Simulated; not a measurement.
# CaSb2O6, r2SCAN with spin-orbit coupling: a self-consistent calculation at fixed positions

Program: an electronic-structure code (development build), plane waves with its own PAW datasets. The cell is strained, with displaced atoms. It was generated, and needn't be a real material.

## Input

Lengths are in Å, energies in eV and positions fractional. Keys for the starting density, mixing and convergence are left out.

```yaml
crystal:
  lattice:
    - [5.088214, -0.202036, -0.058555]
    - [-2.719075, 4.562338, 0.059407]
    - [-0.056115, 0.03334, 4.780733]
  atoms:
    - { symbol: Ca, position: [0.01851, 0.003911, 0.005951] }
    - { symbol: Sb, position: [0.349969, 0.705793, 0.477243] }
    - { symbol: Sb, position: [0.660748, 0.34856, 0.491739] }
    - { symbol: O, position: [0.386646, 0.016696, 0.283163] }
    - { symbol: O, position: [0.982512, 0.361759, 0.307163] }
    - { symbol: O, position: [0.62139, 0.625439, 0.325528] }
    - { symbol: O, position: [0.010277, 0.62586, 0.740234] }
    - { symbol: O, position: [0.649205, 0.010201, 0.727979] }
    - { symbol: O, position: [0.383789, 0.396133, 0.701009] }
kpoints:
  mp_grid: { grid: [4, 4, 4], shift: [0.5, 0.0, 0.0] }
magnetization:
  noncollinear: true
  spin_orbit: true
scf:
  occupations: { method: fermi_dirac }
hamiltonian:
  pseudopotentials: { kind: paw_fr }
  xc: r2scan
basis:
  ecutwfc: 500
```

## Result

- Free energy: -18208.2332 eV per cell, -2023.1370 eV per atom (its zero depends on the PAW datasets)
- Energy extrapolated to zero smearing: -18208.2332 eV per cell
- Valence electrons: 76
- k-points at the start of the run: 32
- Spin: spinor wavefunctions, with every site's spin moment under 0.01 μB

Electrons near each atom are the smooth valence density's integral over a sphere (radii in Å: Ca 1.40, Sb 1.40, O 0.95). The spheres may overlap, only waves up to 11 Å⁻¹ are summed, and the values aren't ionic charges.

| Atom | Electrons |
|---|---|
| Ca 1 | 8.53 |
| Sb 2 | 14.71 |
| Sb 3 | 15.04 |
| O 4 | 6.05 |
| O 5 | 5.93 |
| O 6 | 6.10 |
| O 7 | 5.83 |
| O 8 | 5.84 |
| O 9 | 5.90 |

Long-wave Fourier components of the smooth valence density, as the integral over the cell of the density times exp(-iG·r), in electrons:

| h k l | d, Å | Re | Im |
|---|---|---|---|
| 0 0 1 | 4.779 | -23.5 | -1.52 |
| 1 -1 0 | 4.566 | -8.20 | -1.28 |
| 0 1 0 | 4.451 | -6.87 | 0.77 |
| 1 0 0 | 4.267 | -9.42 | 0.79 |
| 1 -1 -1 | 3.346 | 14.8 | -1.05 |
| 0 1 1 | 3.277 | 15.9 | -1.47 |
| 1 -1 1 | 3.259 | 13.5 | 0.78 |
| 0 1 -1 | 3.237 | 16.4 | -0.27 |
| 1 0 -1 | 3.204 | 18.6 | -3.18 |
| 1 0 1 | 3.163 | 16.9 | -0.20 |
| 1 -2 0 | 2.654 | 8.11 | 3.28 |
| 2 -1 0 | 2.538 | 6.78 | 0.50 |
| 1 1 0 | 2.478 | 9.70 | -3.02 |
| 0 0 2 | 2.390 | -0.29 | 5.87 |

This state isn't known to be the ground state.
